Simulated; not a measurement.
# GeAg2S4Sr, PBE0: a self-consistent calculation at fixed positions

Program: an electronic-structure code (development build), plane waves with its own PAW datasets. The cell is a known structure type with other elements put in, at an estimated volume. It was generated, and needn't be a real material.

## Input

Lengths are in Å, energies in eV and positions fractional. Keys for the starting density, mixing and convergence are left out.

```yaml
crystal:
  lattice:
    - [-3.344884, 3.344884, 3.927349]
    - [3.344884, -3.344884, 3.927349]
    - [3.344884, 3.344884, -3.927349]
  atoms:
    - { symbol: Ge, position: [0.5, 0.5, 0.0] }
    - { symbol: Ag, position: [0.75, 0.25, 0.5] }
    - { symbol: Ag, position: [0.25, 0.75, 0.5] }
    - { symbol: S, position: [0.5323, 0.5323, 0.3766] }
    - { symbol: S, position: [0.4677, 0.8443, 0.0] }
    - { symbol: S, position: [0.1557, 0.1557, 0.6234] }
    - { symbol: S, position: [0.8443, 0.4677, 0.0] }
    - { symbol: Sr, position: [0.0, 0.0, 0.0] }
kpoints:
  mp_grid: { grid: [2, 2, 3], shift: [0, 0, 0] }
magnetization:
  spin_polarized: false
scf:
  occupations: { method: fermi_dirac }
hamiltonian:
  pseudopotentials: { kind: paw }
  xc: pbe0
basis:
  ecutwfc: 420
```

## Result

The hybrid ran on the mesh above. Its free energy and density were then corrected to a 4×4×4 mesh, by adding the change that a PBE run showed between the two meshes.

- Free energy: -26646.4154 eV per cell, -3330.8019 eV per atom (its zero depends on the PAW datasets)
- Valence electrons: 86
- k-points at the start of the run: 6
- Spin: not polarised

Electrons near each atom are the smooth valence density's integral over a sphere (radii in Å: Ge 1.40, Ag 1.40, S 1.32, Sr 1.40). The spheres may overlap, only waves up to 11 Å⁻¹ are summed, and the values aren't ionic charges.

| Atom | Electrons |
|---|---|
| Ge 1 | 13.64 |
| Ag 2 | 18.10 |
| Ag 3 | 18.10 |
| S 4 | 5.50 |
| S 5 | 5.50 |
| S 6 | 5.50 |
| S 7 | 5.50 |
| Sr 8 | 7.92 |

Long-wave Fourier components of the smooth valence density, as its integral over the cell times exp(-iG·r), in electrons:

| h k l | d, Å | Re | Im |
|---|---|---|---|
| 0 1 0 | 5.093 | -8.62 | 0.00 |
| 0 1 -1 | 5.093 | -8.62 | 0.00 |
| 1 0 0 | 5.093 | -8.62 | 0.00 |
| 1 0 -1 | 5.093 | -8.62 | 0.00 |
| 1 -1 0 | 4.730 | -10.9 | 0.00 |
| 0 0 1 | 4.730 | -10.9 | 0.00 |
| 1 1 -1 | 3.927 | -18.4 | 0.00 |
| 1 -1 -1 | 3.345 | 33.6 | 0.00 |
| 1 -1 1 | 3.345 | 33.6 | 0.00 |
| 0 2 -1 | 3.022 | 39.1 | 8.54 |
| 1 1 0 | 3.022 | 39.1 | -8.54 |
| 1 1 -2 | 3.022 | 39.1 | -8.54 |
| 2 0 -1 | 3.022 | 39.1 | 8.54 |
| 1 -2 0 | 2.796 | -3.57 | 5.13 |

This state isn't known to be the ground state.
